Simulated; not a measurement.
# Y4Hg4, PBE with spin-orbit coupling: a self-consistent calculation at fixed positions

Program: an electronic-structure code (development build), plane waves with its own PAW datasets. The cell is a crystal's, with a point defect. It was generated, and needn't be a real material.

## Input

Lengths are in Å, energies in eV and positions fractional. Keys for the starting density, mixing and convergence are left out.

```yaml
crystal:
  lattice:
    - [7.344124, 3.649897, 0.005443]
    - [6.0e-05, 7.299674, 0.026534]
    - [-0.003912, 0.013267, 3.686311]
  atoms:
    - { symbol: "Y", position: [0.235437, 0.139901, 0.398161] }
    - { symbol: Hg, position: [0.278452, 0.523596, 0.366786] }
    - { symbol: "Y", position: [0.726673, 0.366967, 0.569013] }
    - { symbol: "Y", position: [0.766271, 0.863756, 0.583484] }
    - { symbol: Hg, position: [0.987585, 0.987826, 0.060016] }
    - { symbol: Hg, position: [0.042175, 0.474532, 0.960846] }
    - { symbol: Hg, position: [0.513583, 0.256401, 0.072067] }
    - { symbol: "Y", position: [0.452984, 0.745135, 0.94311] }
kpoints:
  mp_grid: { grid: [3, 3, 5], shift: [0.5, 0.5, 0.5] }
magnetization:
  noncollinear: true
  spin_orbit: true
scf:
  occupations: { method: cold, width: 0.0473 }
hamiltonian:
  pseudopotentials: { kind: paw_fr }
  xc: pbe
basis:
  ecutwfc: 420
```

## Result

- Free energy: -70813.2911 eV per cell, -8851.6614 eV per atom (its zero depends on the PAW datasets)
- Energy extrapolated to zero smearing: -70813.2906 eV per cell
- Valence electrons: 124
- k-points at the start of the run: 23
- Spin: spinor wavefunctions, with every site's spin moment under 0.01 μB

Electrons near each atom are the smooth valence density's integral over a sphere (radii in Å: Y 1.40, Hg 1.40). The spheres may overlap, only waves up to 11 Å⁻¹ are summed, and the values aren't ionic charges.

| Atom | Electrons |
|---|---|
| Y 1 | 9.01 |
| Hg 2 | 18.97 |
| Y 3 | 8.95 |
| Y 4 | 8.85 |
| Hg 5 | 18.69 |
| Hg 6 | 18.79 |
| Hg 7 | 19.00 |
| Y 8 | 8.98 |

Long-wave Fourier components of the smooth valence density, as its integral over the cell times exp(-iG·r), in electrons:

| h k l | d, Å | Re | Im |
|---|---|---|---|
| 1 0 0 | 7.344 | 5.84 | -13.3 |
| 1 1 0 | 6.537 | 5.69 | 25.9 |
| 0 1 0 | 6.537 | -12.9 | -14.5 |
| 2 1 0 | 4.066 | -1.27 | -0.94 |
| 1 -1 0 | 4.066 | 6.38 | 7.72 |
| 0 0 1 | 3.686 | 20.3 | -14.6 |
| 2 0 0 | 3.672 | 14.1 | -0.70 |
| 1 2 0 | 3.650 | 23.1 | -9.94 |
| 1 0 -1 | 3.297 | 25.5 | -3.21 |
| 1 0 1 | 3.292 | -6.82 | 3.94 |
| 2 2 0 | 3.268 | -0.32 | 4.09 |
| 0 2 0 | 3.268 | 17.2 | 8.74 |
| 0 1 1 | 3.221 | -3.25 | -5.57 |
| 1 1 1 | 3.219 | 16.2 | -4.69 |

This state isn't known to be the ground state.
